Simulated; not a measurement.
# Ni2Cl4, PBE: a self-consistent calculation at fixed positions

Program: an electronic-structure code (development build), plane waves with its own PAW datasets. The cell is strained, with displaced atoms. It was generated, and needn't be a real material.

## Input

Lengths are in Å, energies in eV and positions fractional. Keys for the starting density, mixing and convergence are left out.

```yaml
crystal:
  lattice:
    - [5.343674, 3.077008, 0.002647]
    - [-1.787684, 3.088196, -0.013377]
    - [1.794292, 1.008025, 5.831667]
  atoms:
    - { symbol: Ni, position: [0.001011, 0.001805, 0.99179] }
    - { symbol: Ni, position: [0.49681, 0.517466, 0.987459] }
    - { symbol: Cl, position: [0.237976, 0.517275, 0.76183] }
    - { symbol: Cl, position: [0.756928, 0.936738, 0.746282] }
    - { symbol: Cl, position: [0.250487, 0.002794, 0.251405] }
    - { symbol: Cl, position: [0.743231, 0.492731, 0.265314] }
kpoints:
  mp_grid: { grid: [3, 5, 3], shift: [0.5, 0.5, 0.0] }
magnetization:
  spin_polarized: false
scf:
  occupations: { method: fermi_dirac }
  lower_state_search: "off"
hamiltonian:
  pseudopotentials: { kind: paw }
  xc: pbe
basis:
  ecutwfc: 420
```

## Result

- Free energy: -15999.2275 eV per cell, -2666.5379 eV per atom (its zero depends on the PAW datasets)
- Energy extrapolated to zero smearing: -15998.9991 eV per cell
- Valence electrons: 64
- k-points at the start of the run: 23
- Spin: not polarised

Electrons near each atom are the smooth valence density's integral over a sphere (radii in Å: Ni 1.38, Cl 1.28). The spheres may overlap, only waves up to 11 Å⁻¹ are summed, and the values aren't ionic charges.

| Atom | Electrons |
|---|---|
| Ni 1 | 17.12 |
| Ni 2 | 17.12 |
| Cl 3 | 6.17 |
| Cl 4 | 6.15 |
| Cl 5 | 6.12 |
| Cl 6 | 6.10 |

Long-wave Fourier components of the smooth valence density, as its integral over the cell times exp(-iG·r), in electrons:

| h k l | d, Å | Re | Im |
|---|---|---|---|
| 0 0 1 | 5.831 | 32.4 | 2.09 |
| 1 0 0 | 5.814 | 0.43 | -0.41 |
| 1 0 1 | 5.042 | 0.05 | -0.97 |
| 0 1 0 | 3.568 | -0.22 | 3.29 |
| 1 0 -1 | 3.566 | 0.09 | -1.48 |
| 0 1 -1 | 3.054 | 2.18 | 2.00 |
| 1 0 2 | 3.044 | -0.04 | -1.08 |
| 1 1 0 | 3.042 | 26.2 | -1.68 |
| 1 -1 0 | 3.041 | 27.9 | 1.42 |
| 2 0 1 | 3.037 | 27.1 | 2.15 |
| 0 1 1 | 3.033 | -1.99 | 0.75 |
| 1 -1 1 | 2.921 | 13.4 | 4.85 |
| 0 0 2 | 2.915 | 13.2 | 4.55 |
| 2 0 0 | 2.907 | 13.4 | -0.12 |

This state isn't known to be the ground state.
